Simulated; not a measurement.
# Cs2Cu4Cl6, PBE: a self-consistent calculation at fixed positions

Program: an electronic-structure code (development build), plane waves with its own PAW datasets. The cell is a slab in vacuum. It was generated, and needn't be a real material.

## Input

Lengths are in Å, energies in eV and positions fractional. Keys for the starting density, mixing and convergence are left out.

```yaml
crystal:
  lattice:
    - [7.530598, 0.0, 0.0]
    - [-0.042394, 5.746421, 0.0]
    - [0.0, 0.0, 22.42846018]
  atoms:
    - { symbol: Cs, position: [0.14935, 0.749655, 0.55398719] }
    - { symbol: Cs, position: [0.616989, 0.22074, 0.44192513] }
    - { symbol: Cu, position: [0.638701, 0.903703, 0.5967397] }
    - { symbol: Cu, position: [0.105224, 0.496946, 0.40009445] }
    - { symbol: Cu, position: [0.145309, 0.986759, 0.40118617] }
    - { symbol: Cu, position: [0.624601, 0.458569, 0.60858917] }
    - { symbol: Cl, position: [0.84406, 0.70807, 0.37898277] }
    - { symbol: Cl, position: [0.903452, 0.194808, 0.62101723] }
    - { symbol: Cl, position: [0.688793, 0.696452, 0.53691863] }
    - { symbol: Cl, position: [0.069793, 0.29599, 0.46579117] }
    - { symbol: Cl, position: [0.397674, 0.196795, 0.60438452] }
    - { symbol: Cl, position: [0.377705, 0.767017, 0.38880616] }
kpoints:
  mp_grid: { grid: [3, 3, 1], shift: [0.5, 0.5, 0.0] }
magnetization:
  spin_polarized: false
scf:
  occupations: { method: cold, width: 0.0776 }
  lower_state_search: "off"
hamiltonian:
  pseudopotentials: { kind: paw }
  xc: pbe
efield:
  axis: 3
  dipole_correction: true
  amplitude: -0.002
basis:
  ecutwfc: 420
```

## Result

- Free energy: -44327.4975 eV per cell, -3693.9581 eV per atom (its zero depends on the PAW datasets)
- Energy extrapolated to zero smearing: -44327.4975 eV per cell
- Valence electrons: 136
- k-points at the start of the run: 5
- Spin: not polarised

Electrons near each atom are the smooth valence density's integral over a sphere (radii in Å: Cs 1.40, Cu 1.40, Cl 1.28). The spheres may overlap, only waves up to 11 Å⁻¹ are summed, and the values aren't ionic charges.

| Atom | Electrons |
|---|---|
| Cs 1 | 6.69 |
| Cs 2 | 6.68 |
| Cu 3 | 19.01 |
| Cu 4 | 18.92 |
| Cu 5 | 18.36 |
| Cu 6 | 18.52 |
| Cl 7 | 6.18 |
| Cl 8 | 6.16 |
| Cl 9 | 6.74 |
| Cl 10 | 6.58 |
| Cl 11 | 6.23 |
| Cl 12 | 6.23 |

Long-wave Fourier components of the smooth valence density, as its integral over the cell times exp(-iG·r), in electrons:

| h k l | d, Å | Re | Im |
|---|---|---|---|
| 0 0 1 | 22.428 | -112 | 0.30 |
| 0 0 2 | 11.214 | 49.9 | -0.15 |
| 1 0 0 | 7.530 | 2.36 | 4.14 |
| 0 0 3 | 7.476 | 20.4 | -0.58 |
| 1 0 1 | 7.139 | -30.4 | -29.5 |
| 1 0 -1 | 7.139 | 25.9 | 23.9 |
| 1 0 2 | 6.252 | 46.6 | 42.5 |
| 1 0 -2 | 6.252 | -42.6 | -42.7 |
| 0 1 0 | 5.746 | -1.97 | 6.99 |
| 0 0 4 | 5.607 | -69.6 | 1.53 |
| 0 1 1 | 5.567 | 7.42 | -5.35 |
| 0 1 -1 | 5.567 | -4.68 | -6.16 |
| 1 0 3 | 5.306 | -44.9 | -39.2 |
| 1 0 -3 | 5.306 | 40.8 | 43.8 |

This state isn't known to be the ground state.
